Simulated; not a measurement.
# Al4Tb2Ge2Ni, r2SCAN: a self-consistent calculation at fixed positions

Program: an electronic-structure code (development build), plane waves with its own PAW datasets. The cell matches entry 1532277 of the Crystallography Open Database, at 1.047 times its volume per atom.

## Input

Lengths are in Å, energies in eV and positions fractional. Keys for the starting density, mixing and convergence are left out.

```yaml
crystal:
  lattice:
    - [-2.0991491, 2.0991491, 9.82085581]
    - [2.0991491, -2.0991491, 9.82085581]
    - [2.0991491, 2.0991491, -9.82085581]
  atoms:
    - { symbol: Al, position: [0.0672, 0.5672, 0.5] }
    - { symbol: Al, position: [0.5672, 0.0672, 0.5] }
    - { symbol: Al, position: [0.9328, 0.4328, 0.5] }
    - { symbol: Al, position: [0.4328, 0.9328, 0.5] }
    - { symbol: Tb, position: [0.1864, 0.1864, 0.0] }
    - { symbol: Tb, position: [0.8136, 0.8136, 0.0] }
    - { symbol: Ge, position: [0.3383, 0.3383, 0.0] }
    - { symbol: Ge, position: [0.6617, 0.6617, 0.0] }
    - { symbol: Ni, position: [0.0, 0.0, 0.0] }
kpoints:
  mp_grid: { grid: [5, 5, 6], shift: [0.0, 0.0, 0.0] }
magnetization:
  spin_polarized: false
scf:
  occupations: { method: fermi_dirac }
  lower_state_search: standard
hamiltonian:
  pseudopotentials: { kind: paw }
  xc: r2scan
basis:
  ecutwfc: 500
```

## Result

- Free energy: -36521.4778 eV per cell, -4057.9420 eV per atom (its zero depends on the PAW datasets)
- Energy extrapolated to zero smearing: -36521.3186 eV per cell
- Valence electrons: 96
- k-points at the start of the run: 48
- Spin: not polarised

Electrons near each atom are the smooth valence density's integral over a sphere (radii in Å: Al 1.40, Tb 1.40, Ge 1.40, Ni 1.38). The spheres may overlap, only waves up to 11 Å⁻¹ are summed, and the values aren't ionic charges.

| Atom | Electrons |
|---|---|
| Al 1 | 2.15 |
| Al 2 | 2.15 |
| Al 3 | 2.15 |
| Al 4 | 2.15 |
| Tb 5 | 16.85 |
| Tb 6 | 16.85 |
| Ge 7 | 13.11 |
| Ge 8 | 13.11 |
| Ni 9 | 18.06 |

Long-wave Fourier components of the smooth valence density, as its integral over the cell times exp(-iG·r), in electrons:

| h k l | d, Å | Re | Im |
|---|---|---|---|
| 1 1 -1 | 9.821 | -12.6 | 0.00 |
| 2 2 -2 | 4.910 | 0.10 | 0.00 |
| 0 1 0 | 4.106 | 14.6 | 0.00 |
| 0 1 -1 | 4.106 | 14.6 | 0.00 |
| 1 0 0 | 4.106 | 14.6 | 0.00 |
| 1 0 -1 | 4.106 | 14.6 | 0.00 |
| 1 2 -2 | 3.534 | 11.7 | 0.00 |
| 1 2 -1 | 3.534 | 11.7 | 0.00 |
| 2 1 -2 | 3.534 | 11.7 | 0.00 |
| 2 1 -1 | 3.534 | 11.7 | 0.00 |
| 3 3 -3 | 3.274 | 50.4 | 0.00 |
| 0 0 1 | 2.969 | 54.0 | 0.00 |
| 1 -1 0 | 2.969 | 54.0 | 0.00 |
| 2 3 -3 | 2.868 | 26.8 | 0.00 |

This state isn't known to be the ground state.
